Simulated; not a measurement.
# LuTl2, r2SCAN: a self-consistent calculation at fixed positions

Program: an electronic-structure code (development build), plane waves with its own PAW datasets. The cell is a known structure type with other elements put in, at an estimated volume. It was generated, and needn't be a real material.

## Input

Lengths are in Å, energies in eV and positions fractional. Keys for the starting density, mixing and convergence are left out.

```yaml
crystal:
  lattice:
    - [0.0, 3.650583, 0.0]
    - [3.650583, 0.0, 0.0]
    - [1.825292, 1.825292, -6.461732]
  atoms:
    - { symbol: Lu, position: [0.0, 0.0, 0.0] }
    - { symbol: Tl, position: [0.333, 0.333, 0.334] }
    - { symbol: Tl, position: [0.667, 0.667, 0.666] }
kpoints:
  mp_grid: { grid: [5, 5, 3], shift: [0.5, 0.5, 0.0] }
magnetization:
  spin_polarized: false
scf:
  occupations: { method: fermi_dirac }
  lower_state_search: "off"
hamiltonian:
  pseudopotentials: { kind: paw }
  xc: r2scan
basis:
  ecutwfc: 500
```

## Result

- Free energy: -37661.0536 eV per cell, -12553.6845 eV per atom (its zero depends on the PAW datasets)
- Energy extrapolated to zero smearing: -37661.0067 eV per cell
- Valence electrons: 51
- k-points at the start of the run: 24
- Spin: not polarised

Electrons near each atom are the smooth valence density's integral over a sphere (radii in Å: Lu 1.40, Tl 1.40). The spheres may overlap, only waves up to 11 Å⁻¹ are summed, and the values aren't ionic charges.

| Atom | Electrons |
|---|---|
| Lu 1 | 22.71 |
| Tl 2 | 11.30 |
| Tl 3 | 11.30 |

Long-wave Fourier components of the smooth valence density, as its integral over the cell times exp(-iG·r), in electrons:

| h k l | d, Å | Re | Im |
|---|---|---|---|
| 0 0 1 | 6.462 | 11.3 | 0.00 |
| 0 1 0 | 3.513 | 10.5 | 0.00 |
| 0 1 1 | 3.513 | 10.5 | 0.00 |
| 1 0 0 | 3.513 | 10.5 | 0.00 |
| 1 0 1 | 3.513 | 10.5 | 0.00 |
| 0 0 2 | 3.231 | 10.5 | 0.00 |
| 0 1 -1 | 2.785 | 29.0 | 0.00 |
| 1 0 2 | 2.785 | 29.0 | 0.00 |
| 0 1 2 | 2.785 | 29.0 | 0.00 |
| 1 0 -1 | 2.785 | 29.0 | 0.00 |
| 1 -1 0 | 2.581 | 27.0 | 0.00 |
| 1 1 1 | 2.581 | 27.0 | 0.00 |
| 1 1 0 | 2.397 | 9.55 | 0.00 |
| 1 1 2 | 2.397 | 9.55 | 0.00 |

This state isn't known to be the ground state.
